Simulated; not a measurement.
# Au6Ge2La2, r2SCAN: a self-consistent calculation at fixed positions

Program: an electronic-structure code (development build), plane waves with its own PAW datasets. The cell is a known structure type with other elements put in, then strained and with its atoms displaced. It was generated, and needn't be a real material.

## Input

Lengths are in Å, energies in eV and positions fractional. Keys for the starting density, mixing and convergence are left out.

```yaml
crystal:
  lattice:
    - [6.271362, -0.035687, -0.107207]
    - [-0.035687, 6.286802, -0.003236]
    - [-0.093884, -0.002834, 5.446298]
  atoms:
    - { symbol: Au, position: [0.995176, 0.503343, 0.492208] }
    - { symbol: Au, position: [0.991326, 5.2e-05, 0.504794] }
    - { symbol: Au, position: [0.497422, 0.004308, 0.483268] }
    - { symbol: Au, position: [0.499607, 0.502308, 0.495829] }
    - { symbol: Au, position: [0.247033, 0.25529, 0.826438] }
    - { symbol: Au, position: [0.753049, 0.752348, 0.170238] }
    - { symbol: Ge, position: [0.251646, 0.244177, 0.272186] }
    - { symbol: Ge, position: [0.751469, 0.756635, 0.739744] }
    - { symbol: La, position: [0.256492, 0.753028, 0.999163] }
    - { symbol: La, position: [0.755753, 0.257231, 0.001622] }
kpoints:
  mp_grid: { grid: [3, 3, 4], shift: [0.0, 0.0, 0.5] }
magnetization:
  spin_polarized: false
scf:
  occupations: { method: fermi_dirac }
  lower_state_search: "off"
hamiltonian:
  pseudopotentials: { kind: paw }
  xc: r2scan
basis:
  ecutwfc: 500
```

## Result

- Free energy: -100122.4067 eV per cell, -10012.2407 eV per atom (its zero depends on the PAW datasets)
- Energy extrapolated to zero smearing: -100122.3560 eV per cell
- Valence electrons: 164
- k-points at the start of the run: 18
- Spin: not polarised

Electrons near each atom are the smooth valence density's integral over a sphere (radii in Å: Au 1.40, Ge 1.40, La 1.40). The spheres may overlap, only waves up to 11 Å⁻¹ are summed, and the values aren't ionic charges.

| Atom | Electrons |
|---|---|
| Au 1 | 17.94 |
| Au 2 | 17.97 |
| Au 3 | 17.95 |
| Au 4 | 17.95 |
| Au 5 | 18.00 |
| Au 6 | 18.07 |
| Ge 7 | 13.32 |
| Ge 8 | 13.32 |
| La 9 | 8.06 |
| La 10 | 8.06 |

Long-wave Fourier components of the smooth valence density, as its integral over the cell times exp(-iG·r), in electrons:

| h k l | d, Å | Re | Im |
|---|---|---|---|
| 0 1 0 | 6.287 | 0.45 | 0.14 |
| 1 0 0 | 6.268 | 0.56 | 1.12 |
| 0 0 1 | 5.444 | -36.7 | -2.23 |
| 1 -1 0 | 4.464 | 40.3 | 0.29 |
| 1 1 0 | 4.414 | -40.2 | 0.74 |
| 1 0 -1 | 4.182 | -3.23 | -1.72 |
| 0 1 -1 | 4.118 | -3.49 | 1.54 |
| 0 1 1 | 4.113 | 2.89 | 0.45 |
| 1 0 1 | 4.042 | 3.48 | 1.99 |
| 1 -1 -1 | 3.493 | 2.09 | -1.63 |
| 1 1 -1 | 3.471 | -0.09 | -2.81 |
| 1 -1 1 | 3.413 | -0.93 | 3.00 |
| 1 1 1 | 3.387 | -1.46 | 0.88 |
| 0 2 0 | 3.143 | -3.64 | 0.28 |

This state isn't known to be the ground state.
